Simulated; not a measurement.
# Er4GaBi3, PBE: a self-consistent calculation at fixed positions

Program: an electronic-structure code (development build), plane waves with its own PAW datasets. The cell is a crystal's, with a point defect. It was generated, and needn't be a real material.

## Input

Lengths are in Å, energies in eV and positions fractional. Keys for the starting density, mixing and convergence are left out.

```yaml
crystal:
  lattice:
    - [-2.935626, 3.048329, 6.113849]
    - [3.18493, -3.223107, 6.32589]
    - [3.057758, 3.133198, 0.018631]
  atoms:
    - { symbol: Er, position: [0.00768, 0.034078, 0.031237] }
    - { symbol: Er, position: [0.020131, 0.467938, 0.476988] }
    - { symbol: Er, position: [0.546399, 0.029378, 0.528169] }
    - { symbol: Er, position: [0.450668, 0.456091, 0.079226] }
    - { symbol: Ga, position: [0.256459, 0.223603, 0.011735] }
    - { symbol: Bi, position: [0.251564, 0.736333, 0.582993] }
    - { symbol: Bi, position: [0.745887, 0.274984, 0.412898] }
    - { symbol: Bi, position: [0.789076, 0.747337, 0.957039] }
kpoints:
  mp_grid: { grid: [3, 3, 4], shift: [0.5, 0.5, 0.5] }
magnetization:
  spin_polarized: false
scf:
  occupations: { method: fermi_dirac }
  lower_state_search: "off"
hamiltonian:
  pseudopotentials: { kind: paw }
  xc: pbe
basis:
  ecutwfc: 420
```

## Result

- Free energy: -89319.2400 eV per cell, -11164.9050 eV per atom (its zero depends on the PAW datasets)
- Energy extrapolated to zero smearing: -89318.1647 eV per cell
- Valence electrons: 146
- k-points at the start of the run: 18
- Spin: not polarised

Electrons near each atom are the smooth valence density's integral over a sphere (radii in Å: Er 1.40, Ga 1.40, Bi 1.40). The spheres may overlap, only waves up to 11 Å⁻¹ are summed, and the values aren't ionic charges.

| Atom | Electrons |
|---|---|
| Er 1 | 20.08 |
| Er 2 | 20.02 |
| Er 3 | 20.01 |
| Er 4 | 20.15 |
| Ga 5 | 12.10 |
| Bi 6 | 12.97 |
| Bi 7 | 13.26 |
| Bi 8 | 12.97 |

Long-wave Fourier components of the smooth valence density, as its integral over the cell times exp(-iG·r), in electrons:

| h k l | d, Å | Re | Im |
|---|---|---|---|
| 0 1 0 | 7.325 | -1.09 | -16.0 |
| 1 0 0 | 6.998 | 3.86 | -3.07 |
| 1 1 0 | 6.214 | -0.47 | 14.0 |
| 0 0 1 | 4.377 | 0.49 | -9.48 |
| 1 -1 0 | 4.376 | 0.32 | 5.06 |
| 1 2 0 | 3.817 | -2.58 | -5.12 |
| 0 1 -1 | 3.782 | 21.7 | -11.7 |
| 1 0 1 | 3.753 | 6.94 | -8.83 |
| 0 1 1 | 3.732 | -10.6 | 7.93 |
| 2 1 0 | 3.676 | -2.84 | -26.8 |
| 1 0 -1 | 3.670 | 0.88 | -8.58 |
| 0 2 0 | 3.663 | 21.0 | 0.02 |
| 1 1 1 | 3.594 | 22.5 | -12.7 |
| 1 1 -1 | 3.562 | 21.8 | 10.4 |

This state isn't known to be the ground state.
